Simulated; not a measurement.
# NiCl2, B3LYP: a self-consistent calculation at fixed positions

Program: an electronic-structure code (development build), plane waves with its own PAW datasets. The cell is strained, with displaced atoms. It was generated, and needn't be a real material.

## Input

Lengths are in Å, energies in eV and positions fractional. Keys for the starting density, mixing and convergence are left out.

```yaml
crystal:
  lattice:
    - [3.478269, 0.044437, -0.053518]
    - [-1.700651, 3.09746, 0.003316]
    - [-0.112939, -2.123931, 5.791091]
  atoms:
    - { symbol: Ni, position: [0.983374, 0.045183, 0.035081], spin: 2.0 }
    - { symbol: Cl, position: [0.257777, 0.454742, 0.755759] }
    - { symbol: Cl, position: [0.729295, 0.516332, 0.27447] }
kpoints:
  mp_grid: { grid: [6, 6, 3], shift: [0, 0, 0] }
magnetization:
  spin_polarized: true
scf:
  occupations: { method: fermi_dirac }
hamiltonian:
  pseudopotentials: { kind: paw }
  xc: b3lyp
basis:
  ecutwfc: 420
```

## Result

- Free energy: -8018.2515 eV per cell, -2672.7505 eV per atom (its zero depends on the PAW datasets)
- Energy extrapolated to zero smearing: -8018.2515 eV per cell
- Valence electrons: 32
- k-points at the start of the run: 56
- Spin: collinear
- Total spin moment of the cell: about 2.0 μB

Electrons near each atom are the smooth valence density's integral over a sphere (radii in Å: Ni 1.38, Cl 1.28). The spheres may overlap, only waves up to 11 Å⁻¹ are summed, and the values aren't ionic charges. The spin moments are the program's own, from other spheres that don't overlap.

| Atom | Electrons | Spin moment, μB |
|---|---|---|
| Ni 1 | 16.97 | 1.66 |
| Cl 2 | 6.20 | 0.14 |
| Cl 3 | 6.24 | 0.14 |

Long-wave Fourier components of the smooth valence density, as its integral over the cell times exp(-iG·r), in electrons:

| h k l | d, Å | Re | Im |
|---|---|---|---|
| 0 0 1 | 5.773 | 15.2 | -3.44 |
| 0 1 -1 | 3.077 | 12.6 | -1.05 |
| 1 0 0 | 3.005 | 12.7 | 1.37 |
| 1 -1 0 | 2.970 | 14.3 | 4.96 |
| 1 0 -1 | 2.924 | 5.92 | 3.34 |
| 0 1 0 | 2.921 | 6.10 | -4.36 |
| 0 0 2 | 2.886 | 5.44 | -4.41 |
| 1 -1 1 | 2.822 | 6.72 | 3.11 |
| 0 1 -2 | 2.548 | 17.3 | 3.40 |
| 1 -1 -1 | 2.491 | 14.8 | 7.24 |
| 1 0 1 | 2.465 | 17.0 | -1.68 |
| 1 0 -2 | 2.337 | 10.8 | 6.29 |
| 0 1 1 | 2.301 | 11.1 | -5.64 |
| 1 -1 2 | 2.249 | 10.7 | -0.39 |

This state isn't known to be the ground state.
